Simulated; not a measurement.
# Pd2Se2Tl, PBE0: a self-consistent calculation at fixed positions

Program: an electronic-structure code (development build), plane waves with its own PAW datasets. The cell is a known structure type with other elements put in, at an estimated volume. It was generated, and needn't be a real material.

## Input

Lengths are in Å, energies in eV and positions fractional. Keys for the starting density, mixing and convergence are left out.

```yaml
crystal:
  lattice:
    - [0.0, 4.014556, 0.0]
    - [4.014556, 0.0, 0.0]
    - [2.007278, 2.007278, -6.962649]
  atoms:
    - { symbol: Pd, position: [0.75, 0.25, 0.5], spin: 1.0 }
    - { symbol: Pd, position: [0.25, 0.75, 0.5], spin: 1.0 }
    - { symbol: Se, position: [0.36, 0.36, 0.28] }
    - { symbol: Se, position: [0.64, 0.64, 0.72] }
    - { symbol: Tl, position: [0.0, 0.0, 0.0] }
kpoints:
  mp_grid: { grid: [3, 3, 2], shift: [0, 0, 0] }
magnetization:
  spin_polarized: true
scf:
  occupations: { method: cold, width: 0.025 }
  lower_state_search: full
hamiltonian:
  pseudopotentials: { kind: paw }
  xc: pbe0
basis:
  ecutwfc: 420
```

## Result

The hybrid ran on the mesh above. Its free energy and density were then corrected to a 5×5×3 mesh, by adding the change that a PBE run showed between the two meshes.

- Free energy: -36336.0253 eV per cell, -7267.2051 eV per atom (its zero depends on the PAW datasets)
- Valence electrons: 81
- Spin: collinear
- Total spin moment of the cell: about 0.6 μB

Electrons near each atom are the smooth valence density's integral over a sphere (radii in Å: Pd 1.40, Se 1.40, Tl 1.40). The spheres may overlap, only waves up to 11 Å⁻¹ are summed, and the values aren't ionic charges. The spin moments are the program's own, from other spheres that don't overlap.

| Atom | Electrons | Spin moment, μB |
|---|---|---|
| Pd 1 | 17.45 | 0.29 |
| Pd 2 | 17.45 | 0.29 |
| Se 3 | 15.05 | 0.17 |
| Se 4 | 15.05 | 0.17 |
| Tl 5 | 11.11 | 0.01 |

Long-wave Fourier components of the smooth valence density, as the integral over the cell of the density times exp(-iG·r), in electrons:

| h k l | d, Å | Re | Im |
|---|---|---|---|
| 0 0 1 | 6.963 | -27.2 | 0.00 |
| 0 1 0 | 3.857 | -7.26 | 0.00 |
| 0 1 1 | 3.857 | -7.26 | 0.00 |
| 1 0 0 | 3.857 | -7.26 | 0.00 |
| 1 0 1 | 3.857 | -7.26 | 0.00 |
| 0 0 2 | 3.481 | 11.9 | 0.00 |
| 0 1 2 | 3.036 | 26.0 | 0.00 |
| 0 1 -1 | 3.036 | 26.0 | 0.00 |
| 1 0 2 | 3.036 | 26.0 | 0.00 |
| 1 0 -1 | 3.036 | 26.0 | 0.00 |
| 1 1 1 | 2.839 | 5.10 | 0.00 |
| 1 -1 0 | 2.839 | 5.10 | 0.00 |
| 1 1 0 | 2.629 | 23.1 | 0.00 |
| 1 1 2 | 2.629 | 23.1 | 0.00 |

This state isn't known to be the ground state. The atoms' spin moments are those before the correction to the finer mesh.
